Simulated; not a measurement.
# Hf2Au, r2SCAN: a self-consistent calculation at fixed positions

Program: an electronic-structure code (development build), plane waves with its own PAW datasets. The cell matches entry 1510176 of the Crystallography Open Database, at 1.014 times its volume per atom.

## Input

Lengths are in Å, energies in eV and positions fractional. Keys for the starting density, mixing and convergence are left out.

```yaml
crystal:
  lattice:
    - [0.0, 3.246055, 0.0]
    - [3.246055, 0.0, 0.0]
    - [1.623028, 1.623028, -5.830069]
  atoms:
    - { symbol: Hf, position: [0.34, 0.34, 0.32] }
    - { symbol: Hf, position: [0.66, 0.66, 0.68] }
    - { symbol: Au, position: [0.0, 0.0, 0.0] }
kpoints:
  mp_grid: { grid: [6, 6, 3], shift: [0.5, 0.5, 0.5] }
magnetization:
  spin_polarized: false
scf:
  occupations: { method: fermi_dirac }
  lower_state_search: "off"
hamiltonian:
  pseudopotentials: { kind: paw }
  xc: r2scan
basis:
  ecutwfc: 500
```

## Result

- Free energy: -44631.0129 eV per cell, -14877.0043 eV per atom (its zero depends on the PAW datasets)
- Energy extrapolated to zero smearing: -44630.9918 eV per cell
- Valence electrons: 71
- k-points at the start of the run: 33
- Spin: not polarised

Electrons near each atom are the smooth valence density's integral over a sphere (radii in Å: Hf 1.40, Au 1.40). The spheres may overlap, only waves up to 11 Å⁻¹ are summed, and the values aren't ionic charges.

| Atom | Electrons |
|---|---|
| Hf 1 | 23.91 |
| Hf 2 | 23.91 |
| Au 3 | 18.02 |

Long-wave Fourier components of the smooth valence density, as its integral over the cell times exp(-iG·r), in electrons:

| h k l | d, Å | Re | Im |
|---|---|---|---|
| 0 0 1 | 5.830 | -3.08 | 0.00 |
| 0 1 0 | 3.127 | -6.90 | 0.00 |
| 0 1 1 | 3.127 | -6.90 | 0.00 |
| 1 0 0 | 3.127 | -6.90 | 0.00 |
| 1 0 1 | 3.127 | -6.90 | 0.00 |
| 0 0 2 | 2.915 | -10.1 | 0.00 |
| 0 1 2 | 2.491 | 39.5 | 0.00 |
| 0 1 -1 | 2.491 | 39.5 | 0.00 |
| 1 0 2 | 2.491 | 39.5 | 0.00 |
| 1 0 -1 | 2.491 | 39.5 | 0.00 |
| 1 1 1 | 2.295 | 36.7 | 0.00 |
| 1 -1 0 | 2.295 | 36.7 | 0.00 |
| 1 1 0 | 2.136 | -3.26 | 0.00 |
| 1 1 2 | 2.136 | -3.26 | 0.00 |

This state isn't known to be the ground state.
